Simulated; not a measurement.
# Pt2Cu2O2S2, PBE with spin-orbit coupling: a self-consistent calculation at fixed positions

Program: an electronic-structure code (development build), plane waves with its own PAW datasets. The cell is a known structure type with other elements put in, at an estimated volume. It was generated, and needn't be a real material.

## Input

Lengths are in Å, energies in eV and positions fractional. Keys for the starting density, mixing and convergence are left out.

```yaml
crystal:
  lattice:
    - [3.62463557, 0.0, 0.0]
    - [0.0, 3.62463557, 0.0]
    - [0.0, 0.0, 7.79394647]
  atoms:
    - { symbol: Pt, position: [0.25, 0.25, 0.1444] }
    - { symbol: Pt, position: [0.75, 0.75, 0.8556] }
    - { symbol: Cu, position: [0.25, 0.75, 0.5], spin: 1, spin_axis: [0.0, 0.0, 1.0] }
    - { symbol: Cu, position: [0.75, 0.25, 0.5], spin: 1, spin_axis: [0.0, 0.0, 1.0] }
    - { symbol: O, position: [0.25, 0.75, 0.0] }
    - { symbol: O, position: [0.75, 0.25, 0.0] }
    - { symbol: S, position: [0.25, 0.25, 0.666] }
    - { symbol: S, position: [0.75, 0.75, 0.334] }
kpoints:
  mp_grid: { grid: [5, 5, 3], shift: [0.0, 0.0, 0.0] }
magnetization:
  noncollinear: true
  spin_orbit: true
scf:
  occupations: { method: fermi_dirac }
hamiltonian:
  pseudopotentials: { kind: paw_fr }
  xc: pbe
basis:
  ecutwfc: 420
```

## Result

- Free energy: -41297.5525 eV per cell, -5162.1941 eV per atom (its zero depends on the PAW datasets)
- Energy extrapolated to zero smearing: -41297.4571 eV per cell
- Valence electrons: 98
- k-points at the start of the run: 12
- Spin: spinor wavefunctions, with every site's spin moment under 0.01 μB

Electrons near each atom are the smooth valence density's integral over a sphere (radii in Å: Pt 1.40, Cu 1.40, O 0.95, S 1.32). The spheres may overlap, only waves up to 11 Å⁻¹ are summed, and the values aren't ionic charges.

| Atom | Electrons |
|---|---|
| Pt 1 | 16.85 |
| Pt 2 | 16.85 |
| Cu 3 | 19.30 |
| Cu 4 | 19.30 |
| O 5 | 5.58 |
| O 6 | 5.58 |
| S 7 | 5.62 |
| S 8 | 5.62 |

Long-wave Fourier components of the smooth valence density, as its integral over the cell times exp(-iG·r), in electrons:

| h k l | d, Å | Re | Im |
|---|---|---|---|
| 0 0 1 | 7.794 | -9.79 | 0.00 |
| 0 0 2 | 3.897 | 32.0 | 0.00 |
| 0 1 1 | 3.287 | -13.2 | 0.00 |
| 0 1 -1 | 3.287 | 13.2 | 0.00 |
| 1 0 1 | 3.287 | -13.2 | 0.00 |
| 1 0 -1 | 3.287 | 13.2 | 0.00 |
| 0 1 2 | 2.654 | -22.0 | 0.00 |
| 0 1 -2 | 2.654 | 22.0 | 0.00 |
| 1 0 2 | 2.654 | -22.0 | 0.00 |
| 1 0 -2 | 2.654 | 22.0 | 0.00 |
| 0 0 3 | 2.598 | -32.3 | 0.00 |
| 1 1 0 | 2.563 | 12.4 | 0.00 |
| 1 -1 0 | 2.563 | -12.4 | 0.00 |
| 1 1 1 | 2.435 | -27.6 | 0.00 |

This state isn't known to be the ground state.
